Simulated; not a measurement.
# Se2TbRb, revPBE0: a self-consistent calculation at fixed positions

Program: an electronic-structure code (development build), plane waves with its own PAW datasets. The cell is strained, with displaced atoms. It was generated, and needn't be a real material.

## Input

Lengths are in Å, energies in eV and positions fractional. Keys for the starting density, mixing and convergence are left out.

```yaml
crystal:
  lattice:
    - [2.118503, 3.732027, 0.061336]
    - [-2.059025, 3.697687, -0.005875]
    - [0.105637, -2.416798, 7.673488]
  atoms:
    - { symbol: Se, position: [0.290731, 0.224097, 0.708801] }
    - { symbol: Se, position: [0.779284, 0.895331, 0.31668] }
    - { symbol: Tb, position: [0.446482, 0.535205, 0.465747], spin: 6.0 }
    - { symbol: Rb, position: [0.013188, 0.971771, 0.985971] }
kpoints:
  mp_grid: { grid: [3, 3, 1], shift: [0, 0, 0] }
magnetization:
  spin_polarized: true
scf:
  occupations: { method: cold, width: 0.0717 }
hamiltonian:
  pseudopotentials: { kind: paw }
  xc: revpbe0
basis:
  ecutwfc: 420
```

## Result

The hybrid ran on the mesh above. Its free energy and density were then corrected to a 5×5×3 mesh, by adding the change that a revPBE run showed between the two meshes.

- Free energy: -24176.5145 eV per cell, -6044.1286 eV per atom (its zero depends on the PAW datasets)
- Valence electrons: 60
- k-points at the start of the run: 5
- Spin: collinear
- Total spin moment of the cell: about 6.0 μB

Electrons near each atom are the smooth valence density's integral over a sphere (radii in Å: Se 1.40, Tb 1.40, Rb 1.40). The spheres may overlap, only waves up to 11 Å⁻¹ are summed, and the values aren't ionic charges. The spin moments are the program's own, from other spheres that don't overlap.

| Atom | Electrons | Spin moment, μB |
|---|---|---|
| Se 1 | 15.11 | -0.03 |
| Se 2 | 15.40 | -0.02 |
| Tb 3 | 16.77 | 5.95 |
| Rb 4 | 7.52 | 0.00 |

Long-wave Fourier components of the smooth valence density, as its integral over the cell times exp(-iG·r), in electrons:

| h k l | d, Å | Re | Im |
|---|---|---|---|
| 0 0 1 | 7.688 | -19.1 | -2.05 |
| 0 0 2 | 3.844 | -1.90 | 9.68 |
| 1 1 -1 | 3.658 | -11.3 | 3.29 |
| 1 0 0 | 3.639 | -7.98 | -4.54 |
| 0 1 0 | 3.561 | 4.11 | -0.88 |
| 1 1 0 | 3.551 | 0.21 | 13.9 |
| 0 1 -1 | 3.470 | -6.07 | 1.96 |
| 1 0 -1 | 3.457 | -4.62 | 3.82 |
| 1 0 1 | 3.144 | 35.2 | -0.18 |
| 1 1 -2 | 3.102 | 35.6 | -13.3 |
| 0 1 1 | 3.035 | 28.2 | -5.22 |
| 1 1 1 | 2.914 | 5.86 | -13.0 |
| 0 1 -2 | 2.875 | -1.98 | 6.11 |
| 1 0 -2 | 2.821 | 6.53 | -0.82 |

This state isn't known to be the ground state. A hybrid can settle in a wrong state on a partly filled d or f shell, so these values are doubtful.
